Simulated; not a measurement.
# TiO, PBEsol +U: a self-consistent calculation at fixed positions

Program: an electronic-structure code (development build), plane waves with its own PAW datasets. The cell is a known structure type with other elements put in, at an estimated volume. It was generated, and needn't be a real material.

## Input

Lengths are in Å, energies in eV and positions fractional. Keys for the starting density, mixing and convergence are left out.

```yaml
crystal:
  lattice:
    - [0.0, 2.23744397, 2.23744397]
    - [2.23744397, 0.0, 2.23744397]
    - [2.23744397, 2.23744397, 0.0]
  atoms:
    - { symbol: Ti, position: [0.0, 0.0, 0.0], spin: 2.0 }
    - { symbol: O, position: [0.5, 0.5, 0.5] }
kpoints:
  mp_grid: { grid: [7, 7, 7], shift: [0.0, 0.0, 0.0] }
magnetization:
  spin_polarized: true
scf:
  occupations: { method: fermi_dirac, width: 0.0193 }
hamiltonian:
  pseudopotentials: { kind: paw }
  xc: pbesol
  hubbard:
    projectors: all-electron-ortho-atomic
    sites: [{ species: Ti, l: d, u_eff: 4.81 }]
basis:
  ecutwfc: 420
```

## Result

- Free energy: -3033.7353 eV per cell, -1516.8676 eV per atom (its zero depends on the PAW datasets)
- Energy extrapolated to zero smearing: -3033.7353 eV per cell
- Valence electrons: 18
- k-points at the start of the run: 172 (the crystal's symmetry wasn't imposed)
- Spin: collinear
- Total spin moment of the cell: about 2.0 μB

Electrons near each atom are the smooth valence density's integral over a sphere (radii in Å: Ti 1.40, O 0.95). The spheres may overlap, only waves up to 11 Å⁻¹ are summed, and the values aren't ionic charges. The spin moments are the program's own, from other spheres that don't overlap.

| Atom | Electrons | Spin moment, μB |
|---|---|---|
| Ti 1 | 11.02 | 1.42 |
| O 2 | 5.74 | 0.04 |

Eigenvalues of the Hubbard occupation matrices (spin up; spin down):

- Ti 1 3d: 0.08 0.12 0.12 0.98 0.98; 0.04 0.04 0.04 0.11 0.11

Long-wave Fourier components of the smooth valence density, as its integral over the cell times exp(-iG·r), in electrons:

| h k l | d, Å | Re | Im |
|---|---|---|---|
| 0 0 1 | 2.584 | 2.45 | 0.00 |
| 0 1 0 | 2.584 | 2.45 | 0.00 |
| 1 0 0 | 2.584 | 2.54 | 0.00 |
| 1 1 1 | 2.584 | 2.45 | 0.00 |
| 0 1 1 | 2.237 | 9.13 | 0.00 |
| 1 0 1 | 2.237 | 9.13 | 0.00 |
| 1 1 0 | 2.237 | 9.13 | 0.00 |
| 1 2 1 | 1.582 | 5.27 | 0.00 |
| 2 1 1 | 1.582 | 5.52 | 0.00 |
| 0 1 -1 | 1.582 | 5.27 | 0.00 |
| 1 0 -1 | 1.582 | 5.52 | 0.00 |
| 1 1 2 | 1.582 | 5.27 | 0.00 |
| 1 -1 0 | 1.582 | 5.52 | 0.00 |
| 0 1 2 | 1.349 | 1.02 | 0.00 |

This state isn't known to be the ground state.
